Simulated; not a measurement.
# SrAs2Cu4, r2SCAN: a self-consistent calculation at fixed positions

Program: an electronic-structure code (development build), plane waves with its own PAW datasets. The cell is strained, with displaced atoms. It was generated, and needn't be a real material.

## Input

Lengths are in Å, energies in eV and positions fractional. Keys for the starting density, mixing and convergence are left out.

```yaml
crystal:
  lattice:
    - [2.10777, 3.615735, -0.012192]
    - [-2.113318, 3.618938, -0.02404]
    - [0.023886, -2.450464, 7.791825]
  atoms:
    - { symbol: Sr, position: [0.014393, 0.990654, 0.00362] }
    - { symbol: As, position: [0.248811, 0.243491, 0.749534] }
    - { symbol: As, position: [0.750011, 0.764453, 0.245456] }
    - { symbol: Cu, position: [0.14327, 0.149513, 0.423443] }
    - { symbol: Cu, position: [0.848003, 0.842726, 0.559129] }
    - { symbol: Cu, position: [0.451293, 0.4045, 0.31345] }
    - { symbol: Cu, position: [0.562358, 0.558192, 0.675861] }
kpoints:
  mp_grid: { grid: [5, 5, 3], shift: [0.5, 0.0, 0.0] }
magnetization:
  spin_polarized: false
scf:
  occupations: { method: fermi_dirac }
  lower_state_search: "off"
hamiltonian:
  pseudopotentials: { kind: paw }
  xc: r2scan
basis:
  ecutwfc: 500
```

## Result

- Free energy: -39811.9151 eV per cell, -5687.4164 eV per atom (its zero depends on the PAW datasets)
- Energy extrapolated to zero smearing: -39811.8929 eV per cell
- Valence electrons: 116
- k-points at the start of the run: 38
- Spin: not polarised

Electrons near each atom are the smooth valence density's integral over a sphere (radii in Å: Sr 1.40, As 1.40, Cu 1.40). The spheres may overlap, only waves up to 11 Å⁻¹ are summed, and the values aren't ionic charges.

| Atom | Electrons |
|---|---|
| Sr 1 | 8.07 |
| As 2 | 14.29 |
| As 3 | 14.35 |
| Cu 4 | 18.63 |
| Cu 5 | 18.63 |
| Cu 6 | 18.74 |
| Cu 7 | 18.67 |

Long-wave Fourier components of the smooth valence density, as its integral over the cell times exp(-iG·r), in electrons:

| h k l | d, Å | Re | Im |
|---|---|---|---|
| 0 0 1 | 7.779 | -39.2 | -2.51 |
| 0 0 2 | 3.890 | -17.2 | -0.10 |
| 1 0 0 | 3.600 | -4.99 | 1.28 |
| 0 1 0 | 3.599 | -2.65 | -2.53 |
| 1 1 -1 | 3.580 | -4.83 | -1.27 |
| 0 1 -1 | 3.492 | 2.34 | 3.59 |
| 1 0 -1 | 3.478 | -1.56 | -1.59 |
| 1 1 0 | 3.445 | -5.54 | 1.33 |
| 1 0 1 | 3.090 | 1.93 | -2.30 |
| 1 1 -2 | 3.088 | 1.72 | 0.59 |
| 0 1 1 | 3.080 | -1.51 | -2.26 |
| 0 1 -2 | 2.888 | 1.90 | 1.48 |
| 1 0 -2 | 2.872 | 7.77 | -0.81 |
| 1 1 1 | 2.845 | 13.4 | 0.65 |

This state isn't known to be the ground state.
